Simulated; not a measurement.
# Cu2FeSnS4, r2SCAN: a self-consistent calculation at fixed positions

Program: an electronic-structure code (development build), plane waves with its own PAW datasets. The cell matches entry 9004745 of the Crystallography Open Database, at 1.019 times its volume per atom.

## Input

Lengths are in Å, energies in eV and positions fractional. Keys for the starting density, mixing and convergence are left out.

```yaml
crystal:
  lattice:
    - [-2.74204665, 2.74204665, 5.3970442]
    - [2.74204665, -2.74204665, 5.3970442]
    - [2.74204665, 2.74204665, -5.3970442]
  atoms:
    - { symbol: Cu, position: [0.75, 0.25, 0.5] }
    - { symbol: Cu, position: [0.25, 0.75, 0.5] }
    - { symbol: Fe, position: [0.0, 0.0, 0.0] }
    - { symbol: Sn, position: [0.5, 0.5, 0.0] }
    - { symbol: S, position: [0.62593, 0.62593, 0.51162] }
    - { symbol: S, position: [0.37407, 0.88569, 0.0] }
    - { symbol: S, position: [0.11431, 0.11431, 0.48838] }
    - { symbol: S, position: [0.88569, 0.37407, 0.0] }
kpoints:
  mp_grid: { grid: [4, 4, 5], shift: [0.5, 0.5, 0.0] }
magnetization:
  spin_polarized: true
scf:
  occupations: { method: fermi_dirac }
hamiltonian:
  pseudopotentials: { kind: paw }
  xc: r2scan
basis:
  ecutwfc: 500
```

## Result

- Free energy: -27414.0018 eV per cell, -3426.7502 eV per atom (its zero depends on the PAW datasets)
- Energy extrapolated to zero smearing: -27413.9945 eV per cell
- Valence electrons: 92
- k-points at the start of the run: 26
- Spin: collinear
- Total spin moment of the cell: about 4.0 μB

Electrons near each atom are the smooth valence density's integral over a sphere (radii in Å: Cu 1.40, Fe 1.40, Sn 1.40, S 1.32). The spheres may overlap, only waves up to 11 Å⁻¹ are summed, and the values aren't ionic charges. The spin moments are the program's own, from other spheres that don't overlap.

| Atom | Electrons | Spin moment, μB |
|---|---|---|
| Cu 1 | 18.69 | 0.07 |
| Cu 2 | 18.69 | 0.07 |
| Fe 3 | 15.36 | 3.28 |
| Sn 4 | 12.33 | 0.00 |
| S 5 | 5.47 | 0.05 |
| S 6 | 5.47 | 0.05 |
| S 7 | 5.47 | 0.05 |
| S 8 | 5.47 | 0.05 |

Long-wave Fourier components of the smooth valence density, as its integral over the cell times exp(-iG·r), in electrons:

| h k l | d, Å | Re | Im |
|---|---|---|---|
| 1 1 -1 | 5.397 | -10.3 | 0.00 |
| 0 1 0 | 4.889 | 3.31 | 0.00 |
| 0 1 -1 | 4.889 | 3.31 | 0.00 |
| 1 0 0 | 4.889 | 3.31 | 0.00 |
| 1 0 -1 | 4.889 | 3.31 | 0.00 |
| 0 0 1 | 3.878 | -9.67 | 0.00 |
| 1 -1 0 | 3.878 | -9.67 | 0.00 |
| 2 0 -1 | 3.149 | 49.8 | 11.4 |
| 0 2 -1 | 3.149 | 49.8 | 11.4 |
| 1 1 0 | 3.149 | 49.8 | -11.4 |
| 1 1 -2 | 3.149 | 49.8 | -11.4 |
| 1 2 -2 | 3.008 | 2.97 | 0.00 |
| 1 2 -1 | 3.008 | 2.97 | 0.00 |
| 2 1 -2 | 3.008 | 2.97 | 0.00 |

This state isn't known to be the ground state.
